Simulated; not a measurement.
# Ni2Hg2, revPBE: a self-consistent calculation at fixed positions

Program: an electronic-structure code (development build), plane waves with its own PAW datasets. The cell is a known structure type with other elements put in, at an estimated volume. It was generated, and needn't be a real material.

## Input

Lengths are in Å, energies in eV and positions fractional. Keys for the starting density, mixing and convergence are left out.

```yaml
crystal:
  lattice:
    - [6.487562, 0.0, 0.0]
    - [0.0, 3.243781, 0.0]
    - [0.0, 0.0, 3.243781]
  atoms:
    - { symbol: Ni, position: [0.25, 0.5, 0.5], spin: 1.7, spin_axis: [-0.05573, -0.10373, 0.99304] }
    - { symbol: Hg, position: [0.0, 0.0, 0.0] }
    - { symbol: Ni, position: [0.75, 0.5, 0.5], spin: 1.7, spin_axis: [0.04707, 0.91288, -0.40551] }
    - { symbol: Hg, position: [0.5, 0.0, 0.0] }
kpoints:
  mp_grid: { grid: [3, 6, 6], shift: [0.0, 0.0, 0.0] }
magnetization:
  noncollinear: true
  spin_orbit: false
scf:
  occupations: { method: fermi_dirac }
hamiltonian:
  pseudopotentials: { kind: paw }
  xc: revpbe
basis:
  ecutwfc: 420
```

## Result

The moments were held by a constraint that the input above leaves out: spin_locking {"lock_directions": true}.

- Free energy: -39333.3218 eV per cell, -9833.3305 eV per atom (its zero depends on the PAW datasets)
- Energy extrapolated to zero smearing: -39333.2735 eV per cell
- Valence electrons: 76
- k-points at the start of the run: 20
- Spin: spinor wavefunctions, with every site's spin moment under 0.01 μB

Electrons near each atom are the smooth valence density's integral over a sphere (radii in Å: Ni 1.38, Hg 1.40). The spheres may overlap, only waves up to 11 Å⁻¹ are summed, and the values aren't ionic charges.

| Atom | Electrons |
|---|---|
| Ni 1 | 17.28 |
| Hg 2 | 18.63 |
| Ni 3 | 17.28 |
| Hg 4 | 18.63 |

Long-wave Fourier components of the smooth valence density, as the integral over the cell of the density times exp(-iG·r), in electrons:

| h k l | d, Å | Re | Im |
|---|---|---|---|
| 0 0 1 | 3.244 | -1.67 | 0.00 |
| 0 1 0 | 3.244 | -1.67 | 0.00 |
| 2 0 0 | 3.244 | -1.67 | 0.00 |
| 0 1 1 | 2.294 | 42.1 | 0.00 |
| 0 1 -1 | 2.294 | 42.1 | 0.00 |
| 2 0 1 | 2.294 | 42.1 | 0.00 |
| 2 0 -1 | 2.294 | 42.1 | 0.00 |
| 2 1 0 | 2.294 | 42.1 | 0.00 |
| 2 -1 0 | 2.294 | 42.1 | 0.00 |
| 2 1 1 | 1.873 | -6.02 | 0.00 |
| 2 1 -1 | 1.873 | -6.02 | 0.00 |
| 2 -1 1 | 1.873 | -6.02 | 0.00 |
| 2 -1 -1 | 1.873 | -6.02 | 0.00 |
| 0 0 2 | 1.622 | 27.8 | 0.00 |
